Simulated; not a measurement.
# LaPd2Au2, r2SCAN +U: a self-consistent calculation at fixed positions

Program: an electronic-structure code (development build), plane waves with its own PAW datasets. The cell is a known structure type with other elements put in, at an estimated volume. It was generated, and needn't be a real material.

## Input

Lengths are in Å, energies in eV and positions fractional. Keys for the starting density, mixing and convergence are left out.

```yaml
crystal:
  lattice:
    - [0.0, 4.311864, 0.0]
    - [4.311864, 0.0, 0.0]
    - [2.155932, 2.155932, -4.971822]
  atoms:
    - { symbol: La, position: [0.0, 0.0, 0.0] }
    - { symbol: Pd, position: [0.75, 0.25, 0.5] }
    - { symbol: Pd, position: [0.25, 0.75, 0.5] }
    - { symbol: Au, position: [0.375, 0.375, 0.25] }
    - { symbol: Au, position: [0.625, 0.625, 0.75] }
kpoints:
  mp_grid: { grid: [5, 5, 4], shift: [0.5, 0.5, 0.5] }
magnetization:
  spin_polarized: false
scf:
  occupations: { method: fermi_dirac, width: 0.0905 }
  lower_state_search: "off"
hamiltonian:
  pseudopotentials: { kind: paw }
  xc: r2scan
  hubbard:
    projectors: all-electron-ortho-atomic
    sites: [{ species: La, l: d, u_eff: 6.32 }]
basis:
  ecutwfc: 500
```

## Result

- Free energy: -46559.5495 eV per cell, -9311.9099 eV per atom (its zero depends on the PAW datasets)
- Energy extrapolated to zero smearing: -46559.5291 eV per cell
- Valence electrons: 85
- k-points at the start of the run: 30
- Spin: not polarised

Electrons near each atom are the smooth valence density's integral over a sphere (radii in Å: La 1.40, Pd 1.40, Au 1.40). The spheres may overlap, only waves up to 11 Å⁻¹ are summed, and the values aren't ionic charges.

| Atom | Electrons |
|---|---|
| La 1 | 8.02 |
| Pd 2 | 17.76 |
| Pd 3 | 17.76 |
| Au 4 | 18.41 |
| Au 5 | 18.41 |

Eigenvalues of the Hubbard occupation matrices (for one spin):

- La 1 5d: 0.11 0.14 0.17 0.17 0.20

Long-wave Fourier components of the smooth valence density, as its integral over the cell times exp(-iG·r), in electrons:

| h k l | d, Å | Re | Im |
|---|---|---|---|
| 0 0 1 | 4.972 | -23.4 | 0.00 |
| 0 1 0 | 3.956 | -14.5 | 0.00 |
| 0 1 1 | 3.956 | -14.5 | 0.00 |
| 1 0 0 | 3.956 | -14.5 | 0.00 |
| 1 0 1 | 3.956 | -14.5 | 0.00 |
| 1 1 1 | 3.049 | 4.18 | 0.00 |
| 1 -1 0 | 3.049 | 4.18 | 0.00 |
| 0 1 2 | 2.628 | 17.6 | 0.00 |
| 0 1 -1 | 2.628 | 17.6 | 0.00 |
| 1 0 2 | 2.628 | 17.6 | 0.00 |
| 1 0 -1 | 2.628 | 17.6 | 0.00 |
| 1 1 0 | 2.599 | 23.7 | 0.00 |
| 1 1 2 | 2.599 | 23.7 | 0.00 |
| 1 -1 1 | 2.599 | 23.7 | 0.00 |

This state isn't known to be the ground state.
